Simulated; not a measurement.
# KF3Ta, a composed functional: a self-consistent calculation at fixed positions

Program: an electronic-structure code (development build), plane waves with its own PAW datasets. The cell is a known structure type with other elements put in, then strained and with its atoms displaced. It was generated, and needn't be a real material.

## Input

Lengths are in Å, energies in eV and positions fractional. Keys for the starting density, mixing and convergence are left out.

```yaml
crystal:
  lattice:
    - [4.162964, -0.00609, 0.004154]
    - [-0.00609, 4.145475, 0.014875]
    - [0.004154, 0.014875, 4.132862]
  atoms:
    - { symbol: K, position: [0.461169, 0.533696, 0.516093] }
    - { symbol: F, position: [0.474968, 0.995709, 0.982171] }
    - { symbol: F, position: [0.981033, 0.454312, 0.027364] }
    - { symbol: F, position: [0.007562, 0.012827, 0.509194] }
    - { symbol: Ta, position: [0.05103, 0.970485, 0.97735] }
kpoints:
  mp_grid: { grid: [3, 3, 3], shift: [0, 0, 0] }
magnetization:
  spin_polarized: false
scf:
  occupations: { method: fermi_dirac }
hamiltonian:
  pseudopotentials: { kind: paw }
  xc: { preset: r2scan0, exx: 0.22 }
basis:
  ecutwfc: 500
```

## Result

The hybrid ran on the mesh above. Its free energy and density were then corrected to a 4×4×4 mesh, by adding the change that an r2SCAN run showed between the two meshes.

- Free energy: -13909.9113 eV per cell, -2781.9823 eV per atom (its zero depends on the PAW datasets)
- Valence electrons: 43
- k-points at the start of the run: 14
- Spin: not polarised

Electrons near each atom are the smooth valence density's integral over a sphere (radii in Å: K 1.40, F 0.96, Ta 1.40). The spheres may overlap, only waves up to 11 Å⁻¹ are summed, and the values aren't ionic charges.

| Atom | Electrons |
|---|---|
| K 1 | 7.90 |
| F 2 | 6.91 |
| F 3 | 6.82 |
| F 4 | 6.84 |
| Ta 5 | 12.13 |

Long-wave Fourier components of the smooth valence density, as its integral over the cell times exp(-iG·r), in electrons:

| h k l | d, Å | Re | Im |
|---|---|---|---|
| 1 0 0 | 4.163 | 8.73 | -4.94 |
| 0 1 0 | 4.145 | 8.72 | 0.94 |
| 0 0 1 | 4.133 | 8.42 | 1.89 |
| 1 -1 0 | 2.942 | 4.77 | -0.67 |
| 0 1 1 | 2.937 | 5.36 | 1.44 |
| 1 0 1 | 2.936 | 6.17 | -1.63 |
| 1 1 0 | 2.933 | 6.57 | -4.59 |
| 1 0 -1 | 2.930 | 4.84 | -0.02 |
| 0 1 -1 | 2.916 | 6.39 | -3.01 |
| 1 -1 -1 | 2.401 | -13.7 | -5.68 |
| 1 1 1 | 2.399 | -12.8 | -1.36 |
| 1 -1 1 | 2.393 | -12.9 | -2.60 |
| 1 1 -1 | 2.385 | -12.5 | -4.53 |
| 2 0 0 | 2.082 | 18.4 | 0.85 |

This state isn't known to be the ground state.
